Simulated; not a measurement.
# CsHgCl3, PBE: a self-consistent calculation at fixed positions

Program: an electronic-structure code (development build), plane waves with its own PAW datasets. The cell is a known structure type with other elements put in, at an estimated volume. It was generated, and needn't be a real material.

## Input

Lengths are in Å, energies in eV and positions fractional. Keys for the starting density, mixing and convergence are left out.

```yaml
crystal:
  lattice:
    - [5.131965, 0.0, 0.0]
    - [0.0, 5.131965, 0.0]
    - [0.0, 0.0, 5.131965]
  atoms:
    - { symbol: Cs, position: [0.0, 0.0, 0.0] }
    - { symbol: Hg, position: [0.5, 0.5, 0.5] }
    - { symbol: Cl, position: [0.0, 0.5, 0.5] }
    - { symbol: Cl, position: [0.5, 0.0, 0.5] }
    - { symbol: Cl, position: [0.5, 0.5, 0.0] }
kpoints:
  mp_grid: { grid: [4, 4, 4], shift: [0.5, 0.5, 0.5] }
magnetization:
  spin_polarized: false
scf:
  occupations: { method: fermi_dirac }
  lower_state_search: "off"
hamiltonian:
  pseudopotentials: { kind: paw }
  xc: pbe
basis:
  ecutwfc: 420
```

## Result

- Free energy: -22728.2263 eV per cell, -4545.6453 eV per atom (its zero depends on the PAW datasets)
- Energy extrapolated to zero smearing: -22728.2240 eV per cell
- Valence electrons: 50
- k-points at the start of the run: 4
- Spin: not polarised

Electrons near each atom are the smooth valence density's integral over a sphere (radii in Å: Cs 1.40, Hg 1.40, Cl 1.28). The spheres may overlap, only waves up to 11 Å⁻¹ are summed, and the values aren't ionic charges.

| Atom | Electrons |
|---|---|
| Cs 1 | 6.69 |
| Hg 2 | 18.55 |
| Cl 3 | 6.25 |
| Cl 4 | 6.25 |
| Cl 5 | 6.25 |

Long-wave Fourier components of the smooth valence density, as its integral over the cell times exp(-iG·r), in electrons:

| h k l | d, Å | Re | Im |
|---|---|---|---|
| 0 0 1 | 5.132 | -16.3 | 0.00 |
| 0 1 0 | 5.132 | -16.3 | 0.00 |
| 1 0 0 | 5.132 | -16.3 | 0.00 |
| 0 1 1 | 3.629 | 13.9 | 0.00 |
| 0 1 -1 | 3.629 | 13.9 | 0.00 |
| 1 0 1 | 3.629 | 13.9 | 0.00 |
| 1 0 -1 | 3.629 | 13.9 | 0.00 |
| 1 1 0 | 3.629 | 13.9 | 0.00 |
| 1 -1 0 | 3.629 | 13.9 | 0.00 |
| 1 1 1 | 2.963 | 0.95 | 0.00 |
| 1 1 -1 | 2.963 | 0.95 | 0.00 |
| 1 -1 1 | 2.963 | 0.95 | 0.00 |
| 1 -1 -1 | 2.963 | 0.95 | 0.00 |
| 0 0 2 | 2.566 | 20.9 | 0.00 |

This state isn't known to be the ground state.
